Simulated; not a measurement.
# PdHgCl5Cs2Se, PBEsol +U: a self-consistent calculation at fixed positions

Program: an electronic-structure code (development build), plane waves with its own PAW datasets. The cell is a crystal's, with a point defect. It was generated, and needn't be a real material.

## Input

Lengths are in Å, energies in eV and positions fractional. Keys for the starting density, mixing and convergence are left out.

```yaml
crystal:
  lattice:
    - [0.030709, 7.378981, -0.013539]
    - [7.274165, 0.030709, 0.012848]
    - [3.643038, 3.71475, -5.349014]
  atoms:
    - { symbol: Pd, position: [0.991688, 0.000801, 0.010357] }
    - { symbol: Hg, position: [0.484562, 0.494411, 0.012086] }
    - { symbol: Cl, position: [0.296552, 0.284364, 0.423601] }
    - { symbol: Cl, position: [0.709356, 0.71692, 0.564852] }
    - { symbol: Cs, position: [0.751324, 0.255874, 0.494944] }
    - { symbol: Cs, position: [0.239225, 0.759732, 0.507859] }
    - { symbol: Cl, position: [0.213692, 0.213189, 0.008781] }
    - { symbol: Se, position: [0.216664, 0.775153, 0.999257] }
    - { symbol: Cl, position: [0.779374, 0.775082, 0.016497] }
    - { symbol: Cl, position: [0.77029, 0.209687, 0.005715] }
kpoints:
  mp_grid: { grid: [3, 3, 4], shift: [0.5, 0.5, 0.0] }
magnetization:
  spin_polarized: false
scf:
  occupations: { method: gaussian, width: 0.0172 }
  lower_state_search: "off"
hamiltonian:
  pseudopotentials: { kind: paw }
  xc: pbesol
  hubbard:
    projectors: all-electron-ortho-atomic
    sites: [{ species: Pd, l: d, u_eff: 1.42 }]
basis:
  ecutwfc: 420
```

## Result

- Free energy: -42483.3233 eV per cell, -4248.3323 eV per atom (its zero depends on the PAW datasets)
- Energy extrapolated to zero smearing: -42483.3220 eV per cell
- Valence electrons: 107
- k-points at the start of the run: 19
- Spin: not polarised

Electrons near each atom are the smooth valence density's integral over a sphere (radii in Å: Pd 1.40, Hg 1.40, Cl 1.28, Cs 1.40, Se 1.40). The spheres may overlap, only waves up to 11 Å⁻¹ are summed, and the values aren't ionic charges.

| Atom | Electrons |
|---|---|
| Pd 1 | 17.66 |
| Hg 2 | 18.68 |
| Cl 3 | 6.30 |
| Cl 4 | 6.18 |
| Cs 5 | 6.68 |
| Cs 6 | 6.68 |
| Cl 7 | 6.26 |
| Se 8 | 14.94 |
| Cl 9 | 6.26 |
| Cl 10 | 6.28 |

Eigenvalues of the Hubbard occupation matrices (for one spin):

- Pd 1 4d: 0.64 0.94 0.96 0.98 0.99

Long-wave Fourier components of the smooth valence density, as its integral over the cell times exp(-iG·r), in electrons:

| h k l | d, Å | Re | Im |
|---|---|---|---|
| 1 0 1 | 6.085 | 3.27 | -8.96 |
| 1 0 0 | 6.063 | 2.02 | -8.87 |
| 0 1 0 | 6.025 | 2.21 | 7.84 |
| 0 1 1 | 6.005 | 1.10 | 7.81 |
| 0 0 1 | 5.349 | 40.8 | -3.58 |
| 1 1 1 | 5.202 | 40.4 | 2.65 |
| 1 -1 0 | 5.159 | 24.2 | -2.26 |
| 1 1 2 | 3.729 | 36.6 | -0.32 |
| 1 1 0 | 3.729 | 36.6 | 3.24 |
| 1 -1 1 | 3.723 | 21.3 | -3.37 |
| 1 -1 -1 | 3.704 | 21.3 | 2.47 |
| 2 0 1 | 3.689 | 21.2 | -0.83 |
| 0 2 1 | 3.637 | 20.7 | 0.07 |
| 1 0 2 | 3.215 | 8.29 | -7.54 |

This state isn't known to be the ground state.
